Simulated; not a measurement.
# Cu2Sc2O4, r2SCAN: a self-consistent calculation at fixed positions

Program: an electronic-structure code (development build), plane waves with its own PAW datasets. The cell matches entry 4000163 of the Crystallography Open Database, at 1.022 times its volume per atom.

## Input

Lengths are in Å, energies in eV and positions fractional. Keys for the starting density, mixing and convergence are left out.

```yaml
crystal:
  lattice:
    - [3.24231168, 0.0, 0.0]
    - [-1.62115584, 2.80792512, 0.0]
    - [0.0, 0.0, 11.4869435]
  atoms:
    - { symbol: Cu, position: [0.3333, 0.6667, 0.25] }
    - { symbol: Cu, position: [0.6666, 0.3333, 0.75] }
    - { symbol: Sc, position: [0.0, 0.0, 0.0] }
    - { symbol: Sc, position: [0.0, 0.0, 0.5] }
    - { symbol: O, position: [0.3333, 0.6667, 0.08955] }
    - { symbol: O, position: [0.6666, 0.3333, 0.58955] }
    - { symbol: O, position: [0.3333, 0.6667, 0.41045] }
    - { symbol: O, position: [0.6667, 0.3334, 0.91045] }
kpoints:
  mp_grid: { grid: [6, 6, 2], shift: [0.0, 0.0, 0.5] }
magnetization:
  spin_polarized: false
scf:
  occupations: { method: gaussian, width: 0.0107 }
hamiltonian:
  pseudopotentials: { kind: paw }
  xc: r2scan
basis:
  ecutwfc: 500
```

## Result

- Free energy: -19828.3216 eV per cell, -2478.5402 eV per atom (its zero depends on the PAW datasets)
- Energy extrapolated to zero smearing: -19828.3216 eV per cell
- Valence electrons: 84
- k-points at the start of the run: 36
- Spin: not polarised

Electrons near each atom are the smooth valence density's integral over a sphere (radii in Å: Cu 1.40, Sc 1.40, O 0.95). The spheres may overlap, only waves up to 11 Å⁻¹ are summed, and the values aren't ionic charges.

| Atom | Electrons |
|---|---|
| Cu 1 | 18.93 |
| Cu 2 | 18.93 |
| Sc 3 | 9.84 |
| Sc 4 | 9.84 |
| O 5 | 5.79 |
| O 6 | 5.79 |
| O 7 | 5.79 |
| O 8 | 5.79 |

Long-wave Fourier components of the smooth valence density, as its integral over the cell times exp(-iG·r), in electrons:

| h k l | d, Å | Re | Im |
|---|---|---|---|
| 0 0 2 | 5.744 | -7.15 | 0.00 |
| 0 0 4 | 2.872 | 29.7 | 0.00 |
| 0 1 0 | 2.808 | -11.0 | 0.00 |
| 1 0 0 | 2.808 | -11.0 | -0.01 |
| 1 -1 0 | 2.808 | -11.0 | -0.01 |
| 0 1 1 | 2.728 | 31.9 | 0.00 |
| 0 1 -1 | 2.728 | -31.9 | 0.00 |
| 1 0 1 | 2.728 | -31.9 | -0.01 |
| 1 0 -1 | 2.728 | 31.9 | 0.01 |
| 1 -1 1 | 2.728 | 31.9 | 0.01 |
| 1 -1 -1 | 2.728 | -31.9 | -0.01 |
| 0 1 2 | 2.523 | 20.6 | 0.00 |
| 0 1 -2 | 2.523 | 20.6 | 0.00 |
| 1 0 2 | 2.523 | 20.6 | 0.01 |

This state isn't known to be the ground state.
